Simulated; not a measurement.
# Si2YPd5ZnSe, r2SCAN: a self-consistent calculation at fixed positions

Program: an electronic-structure code (development build), plane waves with its own PAW datasets. The cell is a stack of two films. It was generated, and needn't be a real material.

## Input

Lengths are in Å, energies in eV and positions fractional. Keys for the starting density, mixing and convergence are left out.

```yaml
crystal:
  lattice:
    - [4.146597, -0.003082, -0.006791]
    - [-0.005182, 6.980755, -0.004815]
    - [-0.011361, -0.00479, 6.950791]
  atoms:
    - { symbol: Si, position: [0.453317, 0.074737, 0.156383] }
    - { symbol: Si, position: [0.462445, 0.408002, 0.14719] }
    - { symbol: "Y", position: [0.965486, 0.748933, 0.15403] }
    - { symbol: Pd, position: [0.865341, 0.080451, 0.511878] }
    - { symbol: Pd, position: [0.399965, 0.07091, 0.798261] }
    - { symbol: Pd, position: [0.88752, 0.626104, 0.516242] }
    - { symbol: Pd, position: [0.390615, 0.634689, 0.797623] }
    - { symbol: Pd, position: [0.88422, 0.35318, 0.790323] }
    - { symbol: Zn, position: [0.387361, 0.354658, 0.505503] }
    - { symbol: Se, position: [0.889039, 0.857999, 0.798032] }
kpoints:
  mp_grid: { grid: [4, 3, 3], shift: [0.0, 0.0, 0.0] }
magnetization:
  spin_polarized: false
scf:
  occupations: { method: fermi_dirac }
  lower_state_search: "off"
hamiltonian:
  pseudopotentials: { kind: paw }
  xc: r2scan
basis:
  ecutwfc: 500
```

## Result

- Free energy: -48871.4427 eV per cell, -4887.1443 eV per atom (its zero depends on the PAW datasets)
- Energy extrapolated to zero smearing: -48871.3761 eV per cell
- Valence electrons: 137
- k-points at the start of the run: 19
- Spin: not polarised

Electrons near each atom are the smooth valence density's integral over a sphere (radii in Å: Si 1.40, Y 1.40, Pd 1.40, Zn 1.40, Se 1.40). The spheres may overlap, only waves up to 11 Å⁻¹ are summed, and the values aren't ionic charges.

| Atom | Electrons |
|---|---|
| Si 1 | 3.17 |
| Si 2 | 3.09 |
| Y 3 | 8.87 |
| Pd 4 | 17.18 |
| Pd 5 | 17.34 |
| Pd 6 | 17.28 |
| Pd 7 | 17.29 |
| Pd 8 | 17.18 |
| Zn 9 | 11.14 |
| Se 10 | 15.33 |

Long-wave Fourier components of the smooth valence density, as its integral over the cell times exp(-iG·r), in electrons:

| h k l | d, Å | Re | Im |
|---|---|---|---|
| 0 1 0 | 6.981 | -0.61 | 4.55 |
| 0 0 1 | 6.951 | -16.8 | 52.1 |
| 0 1 -1 | 4.929 | 3.76 | 7.03 |
| 0 1 1 | 4.922 | 6.16 | 11.5 |
| 1 0 0 | 4.147 | 13.8 | 14.3 |
| 1 -1 0 | 3.567 | 5.56 | -8.00 |
| 1 0 -1 | 3.566 | -9.50 | -9.64 |
| 1 1 0 | 3.563 | -2.12 | 16.5 |
| 1 0 1 | 3.556 | -12.3 | -15.0 |
| 0 2 0 | 3.490 | 0.40 | -13.9 |
| 0 0 2 | 3.475 | -10.9 | 14.1 |
| 1 -1 -1 | 3.176 | -3.99 | 5.44 |
| 1 1 -1 | 3.175 | -9.22 | -12.7 |
| 1 -1 1 | 3.171 | -17.3 | -8.39 |

This state isn't known to be the ground state.
